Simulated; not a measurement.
# V2Mg2O6, a composed functional: a self-consistent calculation at fixed positions

Program: an electronic-structure code (development build), plane waves with its own PAW datasets. The cell is a slab in vacuum. It was generated, and needn't be a real material.

## Input

Lengths are in Å, energies in eV and positions fractional. Keys for the starting density, mixing and convergence are left out.

```yaml
crystal:
  lattice:
    - [5.170161, 0.0, 0.0]
    - [0.066877, -5.159543, 0.0]
    - [0.0, 0.0, 20.27434119]
  atoms:
    - { symbol: V, position: [0.588234, 0.996842, 0.50689348], spin: 1.01 }
    - { symbol: V, position: [0.094791, 0.998291, 0.58075087], spin: 1.01 }
    - { symbol: Mg, position: [0.582421, 0.498421, 0.57398401] }
    - { symbol: Mg, position: [0.099009, 0.48527, 0.51435182] }
    - { symbol: O, position: [0.834913, 0.760834, 0.54444171] }
    - { symbol: O, position: [0.335626, 0.242522, 0.54295021] }
    - { symbol: O, position: [0.830533, 0.255846, 0.54356605] }
    - { symbol: O, position: [0.323137, 0.757595, 0.54156313] }
    - { symbol: O, position: [0.093392, 0.505116, 0.41924914] }
    - { symbol: O, position: [0.595381, 0.020661, 0.42147981] }
kpoints:
  mp_grid: { grid: [4, 4, 1], shift: [0.0, 0.5, 0.0] }
magnetization:
  spin_polarized: true
scf:
  occupations: { method: fermi_dirac }
  lower_state_search: "off"
hamiltonian:
  pseudopotentials: { kind: paw }
  xc:
    exchange: { pbe: { weight: 1.0, kappa: 0.732, mu: 0.1924 } }
    correlation: lda
efield:
  axis: 3
  dipole_correction: true
  amplitude: -0.166
basis:
  ecutwfc: 420
```

## Result

- Free energy: -13158.9879 eV per cell, -1315.8988 eV per atom (its zero depends on the PAW datasets)
- Valence electrons: 82
- Spin: collinear
- Total spin moment of the cell: about 1.5 μB

Electrons near each atom are the smooth valence density's integral over a sphere (radii in Å: V 1.40, Mg 1.40, O 0.95). The spheres may overlap, only waves up to 11 Å⁻¹ are summed, and the values aren't ionic charges. The spin moments are the program's own, from other spheres that don't overlap.

| Atom | Electrons | Spin moment, μB |
|---|---|---|
| V 1 | 13.35 | 0.51 |
| V 2 | 12.71 | 1.49 |
| Mg 3 | 9.92 | 0.00 |
| Mg 4 | 10.52 | 0.00 |
| O 5 | 5.81 | -0.02 |
| O 6 | 5.87 | -0.01 |
| O 7 | 5.82 | -0.01 |
| O 8 | 5.84 | -0.02 |
| O 9 | 5.28 | -1.07 |
| O 10 | 5.47 | -0.10 |

Long-wave Fourier components of the smooth valence density, as the integral over the cell of the density times exp(-iG·r), in electrons:

| h k l | d, Å | Re | Im |
|---|---|---|---|
| 0 0 1 | 20.274 | -76.1 | 12.6 |
| 0 0 2 | 10.137 | 60.2 | -22.9 |
| 0 0 3 | 6.758 | -38.7 | 29.6 |
| 1 0 0 | 5.170 | -0.30 | -1.24 |
| 0 1 0 | 5.160 | 5.19 | -1.11 |
| 0 0 4 | 5.069 | 17.0 | -32.4 |
| 1 0 1 | 5.009 | 1.96 | 2.24 |
| 1 0 -1 | 5.009 | -0.45 | -0.47 |
| 0 1 1 | 5.000 | -4.82 | 2.55 |
| 0 1 -1 | 5.000 | -4.47 | -0.47 |
| 1 0 2 | 4.605 | -3.86 | -2.20 |
| 1 0 -2 | 4.605 | 0.12 | 2.18 |
| 0 1 2 | 4.598 | 3.57 | -3.06 |
| 0 1 -2 | 4.598 | 3.00 | 1.35 |

This state isn't known to be the ground state.
